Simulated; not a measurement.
# YbSe3, PBE: a self-consistent calculation at fixed positions

Program: an electronic-structure code (development build), plane waves with its own PAW datasets. The system is an isolated atom, molecule or cluster in a periodic box.

## Input

Lengths are in Å, energies in eV and positions fractional. Keys for the starting density, mixing and convergence are left out.

```yaml
crystal:
  lattice:
    - [11.9019, 0.0, 0.0]
    - [0.0, 11.442823, 0.0]
    - [0.0, 0.0, 10.657215]
  atoms:
    - { symbol: Yb, position: [0.524672628, 0.567197176, 0.585020817], spin: 1 }
    - { symbol: Se, position: [0.649083145, 0.456824014, 0.391901367] }
    - { symbol: Se, position: [0.350916855, 0.635004638, 0.421898443] }
    - { symbol: Se, position: [0.419365138, 0.364995362, 0.608098633] }
kpoints:
  mp_grid: { grid: [1, 1, 1], shift: [0.0, 0.0, 0.0] }
magnetization:
  spin_polarized: true
scf:
  occupations: { method: fermi_dirac }
hamiltonian:
  pseudopotentials: { kind: paw }
  xc: pbe
basis:
  ecutwfc: 420
```

## Result

- Free energy: -30200.2118 eV per cell, -7550.0530 eV per atom (its zero depends on the PAW datasets)
- Energy extrapolated to zero smearing: -30200.0653 eV per cell
- Valence electrons: 72
- k-points at the start of the run: 1
- Spin: collinear
- Total spin moment of the cell: about 3.1 μB

Electrons near each atom are the smooth valence density's integral over a sphere (radii in Å: Yb 1.40, Se 1.40). The spheres may overlap, only waves up to 11 Å⁻¹ are summed, and the values aren't ionic charges. The spin moments are the program's own, from other spheres that don't overlap.

| Atom | Electrons | Spin moment, μB |
|---|---|---|
| Yb 1 | 22.00 | 0.23 |
| Se 2 | 14.66 | 0.72 |
| Se 3 | 14.67 | 0.72 |
| Se 4 | 14.74 | 0.44 |

Long-wave Fourier components of the smooth valence density, as its integral over the cell times exp(-iG·r), in electrons:

| h k l | d, Å | Re | Im |
|---|---|---|---|
| 1 0 0 | 11.902 | -54.8 | -4.19 |
| 0 1 0 | 11.443 | -56.6 | 4.97 |
| 0 0 1 | 10.657 | -57.5 | 4.04 |
| 1 1 0 | 8.249 | 49.0 | -5.09 |
| 1 -1 0 | 8.249 | 37.8 | 1.34 |
| 1 0 1 | 7.939 | 48.8 | -5.34 |
| 1 0 -1 | 7.939 | 39.1 | 13.5 |
| 0 1 1 | 7.799 | 50.7 | -8.35 |
| 0 1 -1 | 7.799 | 39.7 | -3.16 |
| 1 1 1 | 6.523 | -48.1 | 1.84 |
| 1 1 -1 | 6.523 | -31.6 | 7.77 |
| 1 -1 1 | 6.523 | -31.5 | 14.2 |
| 1 -1 -1 | 6.523 | -28.3 | -20.3 |
| 2 0 0 | 5.951 | 19.2 | 5.88 |

This state isn't known to be the ground state.
